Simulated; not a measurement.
# Lu2I2O2, PBE: a self-consistent calculation at fixed positions

Program: an electronic-structure code (development build), plane waves with its own PAW datasets. The cell is strained, with displaced atoms. It was generated, and needn't be a real material.

## Input

Lengths are in Å, energies in eV and positions fractional. Keys for the starting density, mixing and convergence are left out.

```yaml
crystal:
  lattice:
    - [3.775126, -0.002758, -0.005056]
    - [-0.002758, 3.739867, 0.00281]
    - [-0.012042, 0.006692, 8.982843]
  atoms:
    - { symbol: Lu, position: [0.746049, 0.758704, 0.385642] }
    - { symbol: Lu, position: [0.248015, 0.25081, 0.613254] }
    - { symbol: I, position: [0.246509, 0.247081, 0.179067] }
    - { symbol: I, position: [0.758173, 0.760678, 0.822815] }
    - { symbol: O, position: [0.747509, 0.252752, 0.496016] }
    - { symbol: O, position: [0.235858, 0.745921, 0.50558] }
kpoints:
  mp_grid: { grid: [5, 5, 2], shift: [0.5, 0.5, 0.5] }
magnetization:
  spin_polarized: false
scf:
  occupations: { method: fermi_dirac }
  lower_state_search: "off"
hamiltonian:
  pseudopotentials: { kind: paw }
  xc: pbe
basis:
  ecutwfc: 420
```

## Result

- Free energy: -45635.8198 eV per cell, -7605.9700 eV per atom (its zero depends on the PAW datasets)
- Energy extrapolated to zero smearing: -45635.8198 eV per cell
- Valence electrons: 96
- k-points at the start of the run: 25
- Spin: not polarised

Electrons near each atom are the smooth valence density's integral over a sphere (radii in Å: Lu 1.40, I 1.40, O 0.95). The spheres may overlap, only waves up to 11 Å⁻¹ are summed, and the values aren't ionic charges.

| Atom | Electrons |
|---|---|
| Lu 1 | 23.21 |
| Lu 2 | 23.24 |
| I 3 | 15.17 |
| I 4 | 15.17 |
| O 5 | 5.86 |
| O 6 | 5.86 |

Long-wave Fourier components of the smooth valence density, as its integral over the cell times exp(-iG·r), in electrons:

| h k l | d, Å | Re | Im |
|---|---|---|---|
| 0 0 1 | 8.983 | -33.5 | -0.14 |
| 0 0 2 | 4.491 | 0.17 | 0.13 |
| 1 0 0 | 3.775 | 1.02 | 0.00 |
| 0 1 0 | 3.740 | 1.77 | -0.05 |
| 1 0 -1 | 3.484 | -3.92 | -0.59 |
| 1 0 1 | 3.477 | 4.27 | 0.96 |
| 0 1 1 | 3.454 | 3.45 | -0.01 |
| 0 1 -1 | 3.451 | -3.57 | 0.45 |
| 0 0 3 | 2.994 | -10.0 | 0.69 |
| 1 0 -2 | 2.894 | 49.1 | 0.41 |
| 1 0 2 | 2.886 | -49.3 | -0.45 |
| 0 1 2 | 2.876 | -48.6 | 1.33 |
| 0 1 -2 | 2.872 | 47.3 | -1.42 |
| 1 -1 0 | 2.659 | 41.5 | 1.32 |

This state isn't known to be the ground state.
